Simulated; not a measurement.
# ZnBi2Se4, a composed functional: a self-consistent calculation at fixed positions

Program: an electronic-structure code (development build), plane waves with its own PAW datasets. The cell is disordered. It was generated, and needn't be a real material.

## Input

Lengths are in Å, energies in eV and positions fractional. Keys for the starting density, mixing and convergence are left out.

```yaml
crystal:
  lattice:
    - [5.499041, -0.65589, 0.216047]
    - [0.138356, 5.874893, 0.203147]
    - [0.91491, -0.085946, 6.191539]
  atoms:
    - { symbol: Zn, position: [0.600716, 0.023431, 0.579387] }
    - { symbol: Bi, position: [0.656697, 0.881899, 0.088266] }
    - { symbol: Bi, position: [0.132905, 0.258196, 0.147074] }
    - { symbol: Se, position: [0.684281, 0.390221, 0.906929] }
    - { symbol: Se, position: [0.19959, 0.72543, 0.868986] }
    - { symbol: Se, position: [0.51838, 0.528466, 0.492986] }
    - { symbol: Se, position: [0.100826, 0.176821, 0.653848] }
kpoints:
  mp_grid: { grid: [4, 3, 3], shift: [0.0, 0.0, 0.0] }
magnetization:
  spin_polarized: false
scf:
  occupations: { method: tetrahedron }
  lower_state_search: "off"
hamiltonian:
  pseudopotentials: { kind: paw }
  xc:
    exchange: { pbe: { weight: 1.0, kappa: 0.624, mu: 0.1725 } }
    correlation: pbe
basis:
  ecutwfc: 420
```

## Result

- Free energy: -49681.3737 eV per cell, -7097.3391 eV per atom (its zero depends on the PAW datasets)
- Valence electrons: 106
- k-points at the start of the run: 19
- Spin: not polarised

Electrons near each atom are the smooth valence density's integral over a sphere (radii in Å: Zn 1.40, Bi 1.40, Se 1.40). The spheres may overlap, only waves up to 11 Å⁻¹ are summed, and the values aren't ionic charges.

| Atom | Electrons |
|---|---|
| Zn 1 | 10.84 |
| Bi 2 | 12.63 |
| Bi 3 | 12.60 |
| Se 4 | 14.73 |
| Se 5 | 14.70 |
| Se 6 | 14.69 |
| Se 7 | 14.73 |

Long-wave Fourier components of the smooth valence density, as its integral over the cell times exp(-iG·r), in electrons:

| h k l | d, Å | Re | Im |
|---|---|---|---|
| 0 0 1 | 6.146 | 7.85 | 18.3 |
| 0 1 0 | 5.849 | -1.94 | -10.7 |
| 1 0 0 | 5.419 | -10.9 | 0.15 |
| 1 0 1 | 4.508 | 16.3 | 5.13 |
| 0 1 1 | 4.329 | -1.57 | 6.43 |
| 1 -1 0 | 4.189 | 8.32 | 14.3 |
| 0 1 -1 | 4.150 | -3.40 | 7.61 |
| 1 1 0 | 3.791 | 8.19 | -12.8 |
| 1 0 -1 | 3.731 | 6.64 | -1.06 |
| 1 -1 1 | 3.664 | -5.23 | -19.1 |
| 1 1 1 | 3.484 | 1.83 | 20.5 |
| 1 -1 -1 | 3.289 | -26.3 | 4.49 |
| 0 0 2 | 3.073 | 16.7 | -10.3 |
| 1 1 -1 | 3.019 | -1.53 | -14.5 |

This state isn't known to be the ground state.
